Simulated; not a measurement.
# Se4Ge4, a composed functional: a self-consistent calculation at fixed positions

Program: an electronic-structure code (development build), plane waves with its own PAW datasets. The cell is a known structure type with other elements put in, at an estimated volume, with no exact symmetry. It was generated, and needn't be a real material.

## Input

Lengths are in Å, energies in eV and positions fractional. Keys for the starting density, mixing and convergence are left out.

```yaml
crystal:
  lattice:
    - [11.07214409, -0.06495508, -0.34141469]
    - [-0.02259623, 3.79951049, 0.03288028]
    - [-0.1400389, 0.03876854, 4.37211765]
  atoms:
    - { symbol: Se, position: [0.848945, 0.219614, 0.486128] }
    - { symbol: Se, position: [0.647029, 0.750231, 0.981618] }
    - { symbol: Se, position: [0.353937, 0.256009, 0.011639] }
    - { symbol: Se, position: [0.155683, 0.743537, 0.492406] }
    - { symbol: Ge, position: [0.126961, 0.244735, 0.12986] }
    - { symbol: Ge, position: [0.388264, 0.746961, 0.6364] }
    - { symbol: Ge, position: [0.625252, 0.245206, 0.383452] }
    - { symbol: Ge, position: [0.880818, 0.759053, 0.871522] }
kpoints:
  mp_grid: { grid: [2, 5, 4], shift: [0.0, 0.5, 0.0] }
magnetization:
  spin_polarized: false
scf:
  occupations: { method: gaussian, width: 0.0577 }
  lower_state_search: "off"
hamiltonian:
  pseudopotentials: { kind: paw }
  xc:
    exchange: { pbe: { weight: 1.0, kappa: 0.736, mu: 0.1823 } }
    correlation: { pbe: { weight: 1.0, beta: 0.058 } }
basis:
  ecutwfc: 420
```

## Result

- Free energy: -38921.7448 eV per cell, -4865.2181 eV per atom (its zero depends on the PAW datasets)
- Energy extrapolated to zero smearing: -38921.7448 eV per cell
- Valence electrons: 120
- k-points at the start of the run: 22
- Spin: not polarised

Electrons near each atom are the smooth valence density's integral over a sphere (radii in Å: Se 1.40, Ge 1.40). The spheres may overlap, only waves up to 11 Å⁻¹ are summed, and the values aren't ionic charges.

| Atom | Electrons |
|---|---|
| Se 1 | 15.08 |
| Se 2 | 15.04 |
| Se 3 | 15.07 |
| Se 4 | 15.09 |
| Ge 5 | 12.74 |
| Ge 6 | 12.68 |
| Ge 7 | 12.69 |
| Ge 8 | 12.67 |

Long-wave Fourier components of the smooth valence density, as its integral over the cell times exp(-iG·r), in electrons:

| h k l | d, Å | Re | Im |
|---|---|---|---|
| 1 0 0 | 11.055 | -1.60 | 0.17 |
| 2 0 0 | 5.527 | -14.7 | 0.11 |
| 0 0 1 | 4.365 | -0.26 | -0.29 |
| 1 0 -1 | 4.150 | -5.49 | 1.12 |
| 1 0 1 | 3.976 | -9.47 | -3.33 |
| 0 1 0 | 3.799 | 2.48 | 0.20 |
| 3 0 0 | 3.685 | -2.41 | 0.21 |
| 1 -1 0 | 3.605 | 1.92 | 3.53 |
| 1 1 0 | 3.581 | 1.91 | 2.77 |
| 2 0 -1 | 3.535 | 28.3 | -1.54 |
| 2 0 1 | 3.326 | -25.2 | 3.27 |
| 2 -1 0 | 3.147 | -3.60 | -0.05 |
| 2 1 0 | 3.115 | 2.71 | 3.55 |
| 3 0 -1 | 2.907 | 23.5 | -1.79 |

This state isn't known to be the ground state.
